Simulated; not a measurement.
# O6HfSc2H6, r2SCAN: a self-consistent calculation at fixed positions

Program: an electronic-structure code (development build), plane waves with its own PAW datasets. The cell is a known structure type with other elements put in, at an estimated volume. It was generated, and needn't be a real material.

## Input

Lengths are in Å, energies in eV and positions fractional. Keys for the starting density, mixing and convergence are left out.

```yaml
crystal:
  lattice:
    - [2.960808, 1.709424, 4.672363]
    - [-2.960808, 1.709424, 4.672363]
    - [0.0, -3.418847, 4.672363]
  atoms:
    - { symbol: O, position: [0.587, 0.866, 0.29] }
    - { symbol: O, position: [0.29, 0.587, 0.866] }
    - { symbol: O, position: [0.866, 0.29, 0.587] }
    - { symbol: O, position: [0.413, 0.134, 0.71] }
    - { symbol: O, position: [0.71, 0.413, 0.134] }
    - { symbol: O, position: [0.134, 0.71, 0.413] }
    - { symbol: Hf, position: [0.5, 0.5, 0.5] }
    - { symbol: Sc, position: [0.8323, 0.8324, 0.8323] }
    - { symbol: Sc, position: [0.1677, 0.1676, 0.1677] }
    - { symbol: H, position: [0.64, 0.94, 0.37] }
    - { symbol: H, position: [0.37, 0.64, 0.94] }
    - { symbol: H, position: [0.94, 0.37, 0.64] }
    - { symbol: H, position: [0.36, 0.06, 0.63] }
    - { symbol: H, position: [0.63, 0.36, 0.06] }
    - { symbol: H, position: [0.06, 0.63, 0.36] }
kpoints:
  mp_grid: { grid: [4, 4, 4], shift: [0.5, 0.5, 0.5] }
magnetization:
  spin_polarized: false
scf:
  occupations: { method: fermi_dirac }
  lower_state_search: "off"
hamiltonian:
  pseudopotentials: { kind: paw }
  xc: r2scan
basis:
  ecutwfc: 500
```

## Result

- Free energy: -23528.2683 eV per cell, -1568.5512 eV per atom (its zero depends on the PAW datasets)
- Energy extrapolated to zero smearing: -23528.1537 eV per cell
- Valence electrons: 90
- k-points at the start of the run: 32
- Spin: not polarised

Electrons near each atom are the smooth valence density's integral over a sphere (radii in Å: O 0.95, Hf 1.40, Sc 1.40, H 0.66). The spheres may overlap, only waves up to 11 Å⁻¹ are summed, and the values aren't ionic charges.

| Atom | Electrons |
|---|---|
| O 1 | 5.93 |
| O 2 | 5.93 |
| O 3 | 5.93 |
| O 4 | 5.93 |
| O 5 | 5.93 |
| O 6 | 5.93 |
| Hf 7 | 24.65 |
| Sc 8 | 9.55 |
| Sc 9 | 9.55 |
| H 10 | 1.04 |
| H 11 | 1.05 |
| H 12 | 1.05 |
| H 13 | 1.04 |
| H 14 | 1.05 |
| H 15 | 1.05 |

Long-wave Fourier components of the smooth valence density, as its integral over the cell times exp(-iG·r), in electrons:

| h k l | d, Å | Re | Im |
|---|---|---|---|
| 0 0 1 | 4.816 | -18.5 | 0.00 |
| 0 1 0 | 4.816 | -18.5 | 0.00 |
| 1 0 0 | 4.816 | -18.5 | 0.00 |
| 1 1 1 | 4.672 | -35.5 | 0.00 |
| 1 1 0 | 4.139 | 15.4 | 0.00 |
| 0 1 1 | 4.139 | 15.4 | 0.00 |
| 1 0 1 | 4.139 | 15.4 | 0.00 |
| 0 1 -1 | 2.961 | 16.4 | 0.00 |
| 1 0 -1 | 2.961 | 16.4 | 0.00 |
| 1 -1 0 | 2.961 | 16.4 | 0.00 |
| 1 1 2 | 2.893 | 8.14 | 0.00 |
| 1 2 1 | 2.893 | 8.14 | 0.00 |
| 2 1 1 | 2.893 | 8.14 | 0.00 |
| 1 1 -1 | 2.522 | -4.53 | 0.00 |

This state isn't known to be the ground state.
